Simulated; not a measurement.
# O6Cu2Sn2, a composed functional: a self-consistent calculation at fixed positions

Program: an electronic-structure code (development build), plane waves with its own PAW datasets. The cell is a known structure type with other elements put in, at an estimated volume. It was generated, and needn't be a real material.

## Input

Lengths are in Å, energies in eV and positions fractional. Keys for the starting density, mixing and convergence are left out.

```yaml
crystal:
  lattice:
    - [2.54653, 4.410719, 0.0]
    - [-2.54653, 4.410719, 0.0]
    - [0.0, -2.940476, 4.971727]
  atoms:
    - { symbol: O, position: [0.5621, 0.9638, 0.7149] }
    - { symbol: O, position: [0.189, 0.5621, 0.7149] }
    - { symbol: O, position: [0.9638, 0.189, 0.7149] }
    - { symbol: O, position: [0.4379, 0.0362, 0.2851] }
    - { symbol: O, position: [0.811, 0.4379, 0.2851] }
    - { symbol: O, position: [0.0362, 0.811, 0.2851] }
    - { symbol: Cu, position: [0.36694, 0.36694, 0.10082] }
    - { symbol: Cu, position: [0.63306, 0.63306, 0.89918] }
    - { symbol: Sn, position: [0.15927, 0.15927, 0.47781] }
    - { symbol: Sn, position: [0.84073, 0.84073, 0.52219] }
kpoints:
  mp_grid: { grid: [3, 3, 2], shift: [0, 0, 0] }
magnetization:
  spin_polarized: false
scf:
  occupations: { method: cold, width: 0.0471 }
hamiltonian:
  pseudopotentials: { kind: paw }
  xc: { exchange: pbesol, correlation: pbesol, exx: { coeff: 0.173 } }
basis:
  ecutwfc: 420
```

## Result

The hybrid ran on the mesh above. Its free energy and density were then corrected to a 4×4×4 mesh, by adding the change that a PBEsol run showed between the two meshes.

- Free energy: -28486.8772 eV per cell, -2848.6877 eV per atom (its zero depends on the PAW datasets)
- Valence electrons: 102
- k-points at the start of the run: 10
- Spin: not polarised

Electrons near each atom are the smooth valence density's integral over a sphere (radii in Å: O 0.95, Cu 1.40, Sn 1.40). The spheres may overlap, only waves up to 11 Å⁻¹ are summed, and the values aren't ionic charges.

| Atom | Electrons |
|---|---|
| O 1 | 5.84 |
| O 2 | 5.84 |
| O 3 | 5.84 |
| O 4 | 5.84 |
| O 5 | 5.84 |
| O 6 | 5.84 |
| Cu 7 | 18.13 |
| Cu 8 | 18.13 |
| Sn 9 | 14.04 |
| Sn 10 | 14.04 |

Long-wave Fourier components of the smooth valence density, as its integral over the cell times exp(-iG·r), in electrons:

| h k l | d, Å | Re | Im |
|---|---|---|---|
| 0 0 1 | 4.972 | -1.61 | 0.00 |
| 0 1 0 | 4.230 | -6.41 | 0.00 |
| 1 0 0 | 4.230 | -6.40 | 0.00 |
| 1 1 -1 | 4.230 | -6.41 | 0.00 |
| 0 1 -1 | 3.796 | -15.2 | 0.00 |
| 1 0 -1 | 3.796 | -15.2 | 0.00 |
| 1 1 0 | 3.796 | -15.2 | 0.00 |
| 0 1 1 | 2.848 | -35.8 | 0.00 |
| 1 0 1 | 2.848 | -35.8 | 0.00 |
| 1 1 -2 | 2.848 | -35.8 | 0.00 |
| 1 -1 0 | 2.546 | 29.9 | 0.00 |
| 1 2 -1 | 2.546 | 29.9 | 0.00 |
| 2 1 -1 | 2.546 | 29.9 | 0.00 |
| 0 0 2 | 2.486 | -0.10 | 0.00 |

This state isn't known to be the ground state.
